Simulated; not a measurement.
# O4Ag4, LDA with spin-orbit coupling: a self-consistent calculation at fixed positions

Program: an electronic-structure code (development build), plane waves with its own PAW datasets. The cell matches entry 1509688 of the Crystallography Open Database, at 1.038 times its volume per atom.

## Input

Lengths are in Å, energies in eV and positions fractional. Keys for the starting density, mixing and convergence are left out.

```yaml
crystal:
  lattice:
    - [5.92534682, 0.0, 0.0]
    - [0.0, 3.51103911, 0.0]
    - [-1.68482083, 0.0, 5.29104298]
  atoms:
    - { symbol: O, position: [0.2949, 0.347, 0.2187] }
    - { symbol: O, position: [0.7051, 0.847, 0.2813] }
    - { symbol: O, position: [0.7051, 0.653, 0.7813] }
    - { symbol: O, position: [0.2949, 0.153, 0.7187] }
    - { symbol: Ag, position: [0.0, 0.0, 0.0] }
    - { symbol: Ag, position: [0.0, 0.5, 0.5] }
    - { symbol: Ag, position: [0.5, 0.0, 0.5] }
    - { symbol: Ag, position: [0.5, 0.5, 0.0] }
kpoints:
  mp_grid: { grid: [3, 5, 4], shift: [0.0, 0.0, 0.0] }
magnetization:
  noncollinear: true
  spin_orbit: true
scf:
  occupations: { method: fermi_dirac }
hamiltonian:
  pseudopotentials: { kind: paw_fr }
  xc: lda
basis:
  ecutwfc: 420
```

## Result

- Free energy: -32052.8943 eV per cell, -4006.6118 eV per atom (its zero depends on the PAW datasets)
- Energy extrapolated to zero smearing: -32052.8734 eV per cell
- Valence electrons: 100
- k-points at the start of the run: 21
- Spin: spinor wavefunctions, with every site's spin moment under 0.01 μB

Electrons near each atom are the smooth valence density's integral over a sphere (radii in Å: O 0.95, Ag 1.40). The spheres may overlap, only waves up to 11 Å⁻¹ are summed, and the values aren't ionic charges.

| Atom | Electrons |
|---|---|
| O 1 | 5.52 |
| O 2 | 5.52 |
| O 3 | 5.52 |
| O 4 | 5.52 |
| Ag 5 | 17.94 |
| Ag 6 | 17.94 |
| Ag 7 | 18.35 |
| Ag 8 | 18.35 |

Long-wave Fourier components of the smooth valence density, as its integral over the cell times exp(-iG·r), in electrons:

| h k l | d, Å | Re | Im |
|---|---|---|---|
| 1 0 0 | 5.646 | -5.99 | 0.00 |
| 1 1 0 | 2.982 | -13.6 | 0.00 |
| 1 -1 0 | 2.982 | 13.6 | 0.00 |
| 0 1 1 | 2.925 | -1.62 | 0.00 |
| 0 1 -1 | 2.925 | -1.62 | 0.00 |
| 2 0 0 | 2.823 | 33.7 | 0.00 |
| 1 1 -1 | 2.796 | 39.0 | 0.00 |
| 1 -1 -1 | 2.796 | 39.0 | 0.00 |
| 1 0 -2 | 2.736 | 10.3 | 0.00 |
| 0 0 2 | 2.646 | 30.7 | 0.00 |
| 1 1 1 | 2.436 | 50.6 | 0.00 |
| 1 -1 1 | 2.436 | 50.6 | 0.00 |
| 2 0 -2 | 2.312 | 48.1 | 0.00 |
| 2 1 -1 | 2.227 | 5.40 | 0.00 |

This state isn't known to be the ground state.
